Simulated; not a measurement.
# BeTe, PBE: a self-consistent calculation at fixed positions

Program: an electronic-structure code (development build), plane waves with its own PAW datasets. The cell is strained, with displaced atoms. It was generated, and needn't be a real material.

## Input

Lengths are in Å, energies in eV and positions fractional. Keys for the starting density, mixing and convergence are left out.

```yaml
crystal:
  lattice:
    - [0.033458, 2.752084, 2.662783]
    - [2.799013, 0.051479, 2.644761]
    - [2.779124, 2.714174, 0.071368]
  atoms:
    - { symbol: Be, position: [0.011865, 0.001014, 0.989645] }
    - { symbol: Te, position: [0.230174, 0.258169, 0.26759] }
kpoints:
  mp_grid: { grid: [6, 6, 6], shift: [0.5, 0.0, 0.5] }
magnetization:
  spin_polarized: false
scf:
  occupations: { method: fermi_dirac }
  lower_state_search: "off"
hamiltonian:
  pseudopotentials: { kind: paw }
  xc: pbe
basis:
  ecutwfc: 420
```

## Result

- Free energy: -7073.1434 eV per cell, -3536.5717 eV per atom (its zero depends on the PAW datasets)
- Energy extrapolated to zero smearing: -7073.1434 eV per cell
- Valence electrons: 18
- k-points at the start of the run: 108
- Spin: not polarised

Electrons near each atom are the smooth valence density's integral over a sphere (radii in Å: Be 1.31, Te 1.40). The spheres may overlap, only waves up to 11 Å⁻¹ are summed, and the values aren't ionic charges.

| Atom | Electrons |
|---|---|
| Be 1 | 2.29 |
| Te 2 | 14.41 |

Long-wave Fourier components of the smooth valence density, as its integral over the cell times exp(-iG·r), in electrons:

| h k l | d, Å | Re | Im |
|---|---|---|---|
| 1 1 1 | 3.175 | 1.07 | 9.89 |
| 1 0 0 | 3.124 | 1.88 | -9.73 |
| 0 1 0 | 3.094 | 0.16 | -9.67 |
| 0 0 1 | 3.063 | -0.42 | -9.50 |
| 0 1 1 | 2.772 | -8.19 | 1.46 |
| 1 0 1 | 2.706 | -8.13 | -0.12 |
| 1 1 0 | 2.617 | -7.86 | -0.64 |
| 1 1 2 | 1.941 | 5.67 | -0.82 |
| 1 -1 0 | 1.932 | 5.64 | 0.98 |
| 1 2 1 | 1.922 | 5.65 | -0.48 |
| 2 1 1 | 1.913 | 5.65 | 0.49 |
| 1 0 -1 | 1.884 | 5.34 | 1.26 |
| 0 1 -1 | 1.850 | 5.30 | 0.31 |
| 1 2 2 | 1.676 | -1.02 | -4.43 |

This state isn't known to be the ground state.
